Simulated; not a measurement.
# RuNi, PBE: a self-consistent calculation at fixed positions

Program: an electronic-structure code (development build), plane waves with its own PAW datasets. The cell is a known structure type with other elements put in, then strained and with its atoms displaced. It was generated, and needn't be a real material.

## Input

Lengths are in Å, energies in eV and positions fractional. Keys for the starting density, mixing and convergence are left out.

```yaml
crystal:
  lattice:
    - [2.950825, 0.003657, -0.01248]
    - [0.003657, 2.94805, 0.00414]
    - [-0.01248, 0.00414, 2.934781]
  atoms:
    - { symbol: Ru, position: [0.953024, 0.009305, 0.041253] }
    - { symbol: Ni, position: [0.604833, 0.54654, 0.429779] }
kpoints:
  mp_grid: { grid: [6, 6, 6], shift: [0.5, 0.0, 0.5] }
magnetization:
  spin_polarized: false
scf:
  occupations: { method: fermi_dirac }
  lower_state_search: "off"
hamiltonian:
  pseudopotentials: { kind: paw }
  xc: pbe
basis:
  ecutwfc: 420
```

## Result

- Free energy: -11716.5748 eV per cell, -5858.2874 eV per atom (its zero depends on the PAW datasets)
- Energy extrapolated to zero smearing: -11716.5193 eV per cell
- Valence electrons: 34
- k-points at the start of the run: 108
- Spin: not polarised

Electrons near each atom are the smooth valence density's integral over a sphere (radii in Å: Ru 1.40, Ni 1.38). The spheres may overlap, only waves up to 11 Å⁻¹ are summed, and the values aren't ionic charges.

| Atom | Electrons |
|---|---|
| Ru 1 | 15.54 |
| Ni 2 | 18.54 |

Long-wave Fourier components of the smooth valence density, as its integral over the cell times exp(-iG·r), in electrons:

| h k l | d, Å | Re | Im |
|---|---|---|---|
| 1 0 0 | 2.951 | -1.58 | 11.0 |
| 0 1 0 | 2.948 | -3.44 | 3.34 |
| 0 0 1 | 2.935 | -3.03 | -8.19 |
| 1 0 -1 | 2.090 | 10.1 | -6.37 |
| 1 1 0 | 2.088 | 12.2 | -7.35 |
| 1 -1 0 | 2.083 | 15.8 | -1.74 |
| 0 1 1 | 2.083 | 16.5 | -0.31 |
| 0 1 -1 | 2.077 | 14.0 | -6.00 |
| 1 0 1 | 2.072 | 16.5 | -2.10 |
| 1 -1 -1 | 1.705 | -2.73 | 8.94 |
| 1 1 -1 | 1.705 | 2.15 | 10.9 |
| 1 1 1 | 1.698 | -3.60 | 4.28 |
| 1 -1 1 | 1.692 | -4.73 | -0.28 |
| 2 0 0 | 1.475 | 4.32 | -5.71 |

This state isn't known to be the ground state.
